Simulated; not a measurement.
# Bi2PrBrO4, PBE: a self-consistent calculation at fixed positions

Program: an electronic-structure code (development build), plane waves with its own PAW datasets. The cell matches entry 1526509 of the Crystallography Open Database, at 0.976 times its volume per atom.

## Input

Lengths are in Å, energies in eV and positions fractional. Keys for the starting density, mixing and convergence are left out.

```yaml
crystal:
  lattice:
    - [3.905042, 0.0, 0.0]
    - [0.0, 3.905042, 0.0]
    - [0.0, 0.0, 9.154906]
  atoms:
    - { symbol: Bi, position: [0.5, 0.5, 0.7234] }
    - { symbol: Bi, position: [0.5, 0.5, 0.2766] }
    - { symbol: Pr, position: [0.0, 0.0, 0.0] }
    - { symbol: Br, position: [0.0, 0.0, 0.5] }
    - { symbol: O, position: [0.5, 0.0, 0.84] }
    - { symbol: O, position: [0.0, 0.5, 0.84] }
    - { symbol: O, position: [0.5, 0.0, 0.16] }
    - { symbol: O, position: [0.0, 0.5, 0.16] }
kpoints:
  mp_grid: { grid: [5, 5, 2], shift: [0.5, 0.5, 0.5] }
magnetization:
  spin_polarized: false
scf:
  occupations: { method: fermi_dirac }
  lower_state_search: "off"
hamiltonian:
  pseudopotentials: { kind: paw }
  xc: pbe
basis:
  ecutwfc: 420
```

## Result

- Free energy: -36785.3706 eV per cell, -4598.1713 eV per atom (its zero depends on the PAW datasets)
- Energy extrapolated to zero smearing: -36785.1311 eV per cell
- Valence electrons: 74
- k-points at the start of the run: 6
- Spin: not polarised

Electrons near each atom are the smooth valence density's integral over a sphere (radii in Å: Bi 1.40, Pr 1.40, Br 1.40, O 0.95). The spheres may overlap, only waves up to 11 Å⁻¹ are summed, and the values aren't ionic charges.

| Atom | Electrons |
|---|---|
| Bi 1 | 12.76 |
| Bi 2 | 12.76 |
| Pr 3 | 10.44 |
| Br 4 | 6.08 |
| O 5 | 5.70 |
| O 6 | 5.70 |
| O 7 | 5.70 |
| O 8 | 5.70 |

Long-wave Fourier components of the smooth valence density, as its integral over the cell times exp(-iG·r), in electrons:

| h k l | d, Å | Re | Im |
|---|---|---|---|
| 0 0 1 | 9.155 | 13.2 | 0.00 |
| 0 0 2 | 4.577 | -16.2 | 0.00 |
| 0 1 0 | 3.905 | -7.77 | 0.00 |
| 1 0 0 | 3.905 | -7.77 | 0.00 |
| 0 1 1 | 3.592 | 6.41 | 0.00 |
| 0 1 -1 | 3.592 | 6.41 | 0.00 |
| 1 0 1 | 3.592 | 6.41 | 0.00 |
| 1 0 -1 | 3.592 | 6.41 | 0.00 |
| 0 0 3 | 3.052 | -7.69 | 0.00 |
| 0 1 2 | 2.971 | 23.0 | 0.00 |
| 0 1 -2 | 2.971 | 23.0 | 0.00 |
| 1 0 2 | 2.971 | 23.0 | 0.00 |
| 1 0 -2 | 2.971 | 23.0 | 0.00 |
| 1 1 0 | 2.761 | 4.61 | 0.00 |

This state isn't known to be the ground state.
